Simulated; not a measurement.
# CdCrF6, r2SCAN: a self-consistent calculation at fixed positions

Program: an electronic-structure code (development build), plane waves with its own PAW datasets. The cell is strained, with displaced atoms. It was generated, and needn't be a real material.

## Input

Lengths are in Å, energies in eV and positions fractional. Keys for the starting density, mixing and convergence are left out.

```yaml
crystal:
  lattice:
    - [2.696878, 4.530068, 0.13104]
    - [-2.500385, 4.416622, 0.040705]
    - [0.016957, -2.891722, 4.715815]
  atoms:
    - { symbol: Cd, position: [0.501128, 0.501912, 0.502931] }
    - { symbol: Cr, position: [0.993915, 0.003667, 0.999121] }
    - { symbol: F, position: [0.224493, 0.628139, 0.777356] }
    - { symbol: F, position: [0.924632, 0.221994, 0.775095] }
    - { symbol: F, position: [0.623187, 0.923594, 0.77058] }
    - { symbol: F, position: [0.780538, 0.374395, 0.226566] }
    - { symbol: F, position: [0.073849, 0.777857, 0.219798] }
    - { symbol: F, position: [0.378675, 0.065744, 0.227504] }
kpoints:
  mp_grid: { grid: [4, 4, 4], shift: [0.5, 0.5, 0.0] }
magnetization:
  spin_polarized: false
scf:
  occupations: { method: fermi_dirac, width: 0.0273 }
  lower_state_search: "off"
hamiltonian:
  pseudopotentials: { kind: paw }
  xc: r2scan
basis:
  ecutwfc: 500
```

## Result

- Free energy: -16511.2503 eV per cell, -2063.9063 eV per atom (its zero depends on the PAW datasets)
- Energy extrapolated to zero smearing: -16511.2184 eV per cell
- Valence electrons: 76
- k-points at the start of the run: 32
- Spin: not polarised

Electrons near each atom are the smooth valence density's integral over a sphere (radii in Å: Cd 1.40, Cr 1.40, F 0.96). The spheres may overlap, only waves up to 11 Å⁻¹ are summed, and the values aren't ionic charges.

| Atom | Electrons |
|---|---|
| Cd 1 | 18.49 |
| Cr 2 | 14.56 |
| F 3 | 6.72 |
| F 4 | 6.72 |
| F 5 | 6.70 |
| F 6 | 6.72 |
| F 7 | 6.72 |
| F 8 | 6.69 |

Long-wave Fourier components of the smooth valence density, as its integral over the cell times exp(-iG·r), in electrons:

| h k l | d, Å | Re | Im |
|---|---|---|---|
| 0 0 1 | 4.768 | 0.75 | 0.39 |
| 1 0 0 | 4.420 | -0.85 | 0.58 |
| 1 1 -1 | 4.220 | -0.12 | 0.12 |
| 0 1 0 | 4.200 | -0.34 | 0.40 |
| 1 1 0 | 3.854 | 28.3 | -0.58 |
| 1 0 -1 | 3.772 | 28.3 | 0.37 |
| 0 1 -1 | 3.769 | 27.8 | 0.21 |
| 1 0 1 | 2.886 | 21.1 | -0.31 |
| 0 1 1 | 2.764 | 20.0 | -0.33 |
| 1 1 -2 | 2.743 | 19.8 | 0.65 |
| 2 1 -1 | 2.633 | 6.65 | 0.26 |
| 1 -1 0 | 2.596 | 5.72 | 0.76 |
| 1 2 -1 | 2.537 | 6.24 | -0.25 |
| 1 1 1 | 2.451 | -6.23 | 0.88 |

This state isn't known to be the ground state.
